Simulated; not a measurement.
# Sb2Be2Na2, a composed functional: a self-consistent calculation at fixed positions

Program: an electronic-structure code (development build), plane waves with its own PAW datasets. The cell is a known structure type with other elements put in, at an estimated volume, with no exact symmetry. It was generated, and needn't be a real material.

## Input

Lengths are in Å, energies in eV and positions fractional. Keys for the starting density, mixing and convergence are left out.

```yaml
crystal:
  lattice:
    - [4.14728775, 0.00545272, -0.00127817]
    - [-2.06892168, 3.57295529, 0.00365459]
    - [-0.00287464, 0.00783013, 9.2923684]
  atoms:
    - { symbol: Sb, position: [0.317412, 0.655824, 0.248155] }
    - { symbol: Sb, position: [0.664399, 0.331103, 0.752183] }
    - { symbol: Be, position: [0.334348, 0.648557, 0.749863] }
    - { symbol: Be, position: [0.673673, 0.327111, 0.246789] }
    - { symbol: Na, position: [0.020505, 0.01582, 0.002125] }
    - { symbol: Na, position: [0.994403, 0.982013, 0.500392] }
kpoints:
  mp_grid: { grid: [5, 5, 2], shift: [0.0, 0.5, 0.0] }
magnetization:
  spin_polarized: false
scf:
  occupations: { method: fermi_dirac }
  lower_state_search: "off"
hamiltonian:
  pseudopotentials: { kind: paw }
  xc: { exchange: { b88: 0.4, rpw86: 0.6 }, correlation: lyp }
basis:
  ecutwfc: 420
```

## Result

- Free energy: -16214.5310 eV per cell, -2702.4218 eV per atom (its zero depends on the PAW datasets)
- Energy extrapolated to zero smearing: -16214.5308 eV per cell
- Valence electrons: 52
- k-points at the start of the run: 26
- Spin: not polarised

Electrons near each atom are the smooth valence density's integral over a sphere (radii in Å: Sb 1.40, Be 1.31, Na 1.40). The spheres may overlap, only waves up to 11 Å⁻¹ are summed, and the values aren't ionic charges.

| Atom | Electrons |
|---|---|
| Sb 1 | 13.37 |
| Sb 2 | 13.37 |
| Be 3 | 1.90 |
| Be 4 | 1.90 |
| Na 5 | 8.24 |
| Na 6 | 8.23 |

Long-wave Fourier components of the smooth valence density, as the integral over the cell of the density times exp(-iG·r), in electrons:

| h k l | d, Å | Re | Im |
|---|---|---|---|
| 0 0 1 | 9.292 | 0.39 | -0.09 |
| 0 0 2 | 4.646 | -10.8 | -0.24 |
| 1 0 0 | 3.592 | 3.81 | -1.20 |
| 1 -1 0 | 3.583 | 2.79 | -0.86 |
| 0 1 0 | 3.576 | 2.48 | -0.41 |
| 1 0 1 | 3.350 | -16.2 | -2.22 |
| 1 0 -1 | 3.350 | 15.9 | -0.01 |
| 1 -1 -1 | 3.345 | -15.6 | -0.02 |
| 1 -1 1 | 3.342 | 15.4 | 0.63 |
| 0 1 1 | 3.339 | 15.2 | -0.99 |
| 0 1 -1 | 3.335 | -15.5 | -2.03 |
| 0 0 3 | 3.098 | -0.74 | -0.22 |
| 1 0 2 | 2.842 | 20.9 | -0.40 |
| 1 0 -2 | 2.841 | 21.7 | 0.07 |

This state isn't known to be the ground state.
